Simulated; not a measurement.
# K8Ni4P8, PBE: a self-consistent calculation at fixed positions

Program: an electronic-structure code (development build), plane waves with its own PAW datasets. The cell is strained, with displaced atoms. It was generated, and needn't be a real material.

## Input

Lengths are in Å, energies in eV and positions fractional. Keys for the starting density, mixing and convergence are left out.

```yaml
crystal:
  lattice:
    - [6.287875, 0.063261, -0.005093]
    - [3.08127, -7.281431, -5.635053]
    - [-3.07233, 7.190731, -5.520297]
  atoms:
    - { symbol: K, position: [0.785402, 0.584487, 0.163387] }
    - { symbol: K, position: [0.793616, 0.089089, 0.657673] }
    - { symbol: K, position: [0.216096, 0.903468, 0.338724] }
    - { symbol: K, position: [0.213371, 0.412795, 0.832891] }
    - { symbol: K, position: [0.404839, 0.457322, 0.281831] }
    - { symbol: K, position: [0.41557, 0.958708, 0.787392] }
    - { symbol: K, position: [0.589065, 0.038956, 0.205901] }
    - { symbol: K, position: [0.581037, 0.539808, 0.713251] }
    - { symbol: Ni, position: [0.006782, 0.997749, 0.001629], spin: 2.0 }
    - { symbol: Ni, position: [0.997733, 0.502814, 0.50388], spin: 2.0 }
    - { symbol: Ni, position: [0.000728, 0.240586, 0.249828], spin: 2.0 }
    - { symbol: Ni, position: [0.000682, 0.745921, 0.757097], spin: 2.0 }
    - { symbol: P, position: [0.275388, 0.27211, 0.47521] }
    - { symbol: P, position: [0.260456, 0.764891, 0.960721] }
    - { symbol: P, position: [0.723083, 0.22231, 0.025555] }
    - { symbol: P, position: [0.728101, 0.727378, 0.529762] }
    - { symbol: P, position: [0.06095, 0.228327, 0.023528] }
    - { symbol: P, position: [0.069789, 0.724006, 0.520808] }
    - { symbol: P, position: [0.945252, 0.273979, 0.473326] }
    - { symbol: P, position: [0.931136, 0.774321, 0.979601] }
kpoints:
  mp_grid: { grid: [3, 2, 2], shift: [0.5, 0.0, 0.5] }
magnetization:
  spin_polarized: true
scf:
  occupations: { method: fermi_dirac, width: 0.1313 }
hamiltonian:
  pseudopotentials: { kind: paw }
  xc: pbe
basis:
  ecutwfc: 420
```

## Result

- Free energy: -41715.7612 eV per cell, -2085.7881 eV per atom (its zero depends on the PAW datasets)
- Energy extrapolated to zero smearing: -41715.7076 eV per cell
- Valence electrons: 184
- k-points at the start of the run: 6
- Spin: collinear, with every site's spin moment under 0.01 μB

Electrons near each atom are the smooth valence density's integral over a sphere (radii in Å: K 1.40, Ni 1.38, P 1.39). The spheres may overlap, only waves up to 11 Å⁻¹ are summed, and the values aren't ionic charges.

| Atom | Electrons |
|---|---|
| K 1 | 7.85 |
| K 2 | 7.84 |
| K 3 | 7.85 |
| K 4 | 7.86 |
| K 5 | 7.86 |
| K 6 | 7.85 |
| K 7 | 7.85 |
| K 8 | 7.85 |
| Ni 9 | 17.84 |
| Ni 10 | 17.87 |
| Ni 11 | 17.98 |
| Ni 12 | 18.06 |
| P 13 | 4.77 |
| P 14 | 4.91 |
| P 15 | 4.69 |
| P 16 | 4.69 |
| P 17 | 4.72 |
| P 18 | 4.68 |
| P 19 | 4.91 |
| P 20 | 4.81 |

Long-wave Fourier components of the smooth valence density, as its integral over the cell times exp(-iG·r), in electrons:

| h k l | d, Å | Re | Im |
|---|---|---|---|
| 0 1 0 | 8.916 | 0.05 | 0.78 |
| 0 0 1 | 8.782 | 0.90 | 0.53 |
| 0 1 -1 | 7.266 | 65.7 | 2.43 |
| 1 0 0 | 5.811 | 60.5 | -1.29 |
| 1 1 -1 | 5.730 | 59.7 | 2.26 |
| 0 1 1 | 5.577 | -0.89 | -1.37 |
| 1 1 0 | 5.481 | 0.81 | 0.65 |
| 1 0 -1 | 5.473 | -0.17 | -0.11 |
| 0 2 -1 | 4.469 | 0.72 | 0.23 |
| 0 2 0 | 4.458 | 9.68 | -2.55 |
| 1 -1 0 | 4.424 | 0.20 | -0.34 |
| 0 1 -2 | 4.418 | 3.19 | 0.14 |
| 1 0 1 | 4.395 | 0.56 | -0.22 |
| 0 0 2 | 4.391 | -10.9 | -0.43 |

This state isn't known to be the ground state.
